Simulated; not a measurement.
# MnFeGe, PBE: a self-consistent calculation at fixed positions

Program: an electronic-structure code (development build), plane waves with its own PAW datasets. The cell is a known structure type with other elements put in, at an estimated volume, with no exact symmetry. It was generated, and needn't be a real material.

## Input

Lengths are in Å, energies in eV and positions fractional. Keys for the starting density, mixing and convergence are left out.

```yaml
crystal:
  lattice:
    - [2.66291345, -0.07493897, -0.09533415]
    - [-1.35641553, 2.3234558, 0.05780325]
    - [0.18690648, -0.10607618, 6.59226531]
  atoms:
    - { symbol: Mn, position: [0.957388073, 0.966629879, 0.007906897], spin: 4.15, spin_axis: [0.98233, 0.0467, 0.18122] }
    - { symbol: Fe, position: [0.297368685, 0.636664632, 0.333297888], spin: 3.69, spin_axis: [0.50267, 0.25174, 0.82701] }
    - { symbol: Ge, position: [0.628675378, 0.276019548, 0.662040005] }
kpoints:
  mp_grid: { grid: [8, 8, 3], shift: [0.0, 0.5, 0.5] }
magnetization:
  noncollinear: true
  spin_orbit: false
scf:
  occupations: { method: fermi_dirac }
hamiltonian:
  pseudopotentials: { kind: paw }
  xc: pbe
basis:
  ecutwfc: 420
```

## Result

The moments were held by a constraint that the input above leaves out: spin_locking {"lock_directions": true}.

- Free energy: -12673.4260 eV per cell, -4224.4753 eV per atom (its zero depends on the PAW datasets)
- Energy extrapolated to zero smearing: -12673.3694 eV per cell
- Valence electrons: 45
- k-points at the start of the run: 96
- Spin: spinor wavefunctions
- Total spin moment of the cell: about (3.6, 0.7, 2.4) μB

Electrons near each atom are the smooth valence density's integral over a sphere (radii in Å: Mn 1.40, Fe 1.40, Ge 1.40). The spheres may overlap, only waves up to 11 Å⁻¹ are summed, and the values aren't ionic charges. The spin moments are the program's own, under a smooth weight round each atom that overlaps its neighbours', so an atom can show some of a neighbour's spin and they needn't add up to the total.

| Atom | Electrons | Spin moment (x, y, z), μB |
|---|---|---|
| Mn 1 | 14.59 | 2.29, 0.11, 0.43 |
| Fe 2 | 15.75 | 1.18, 0.58, 1.91 |
| Ge 3 | 13.29 | -0.01, 0.00, 0.00 |

Long-wave Fourier components of the smooth valence density, as its integral over the cell times exp(-iG·r), in electrons:

| h k l | d, Å | Re | Im |
|---|---|---|---|
| 0 0 1 | 6.595 | -0.32 | -2.68 |
| 0 0 2 | 3.298 | 0.35 | 0.23 |
| 1 -1 0 | 2.341 | -1.44 | 2.07 |
| 0 1 0 | 2.284 | 0.81 | 0.92 |
| 1 0 0 | 2.263 | -0.19 | -0.91 |
| 1 -1 -1 | 2.207 | 1.02 | 0.13 |
| 1 -1 1 | 2.206 | 25.2 | -0.31 |
| 0 0 3 | 2.198 | 25.0 | -0.54 |
| 0 1 -1 | 2.167 | -1.03 | -1.34 |
| 0 1 1 | 2.150 | 23.8 | 5.88 |
| 1 0 -1 | 2.148 | 23.9 | 6.10 |
| 1 0 1 | 2.132 | -0.23 | 0.80 |
| 1 -1 -2 | 1.909 | 21.9 | 0.16 |
| 1 -1 2 | 1.909 | 0.25 | -1.06 |
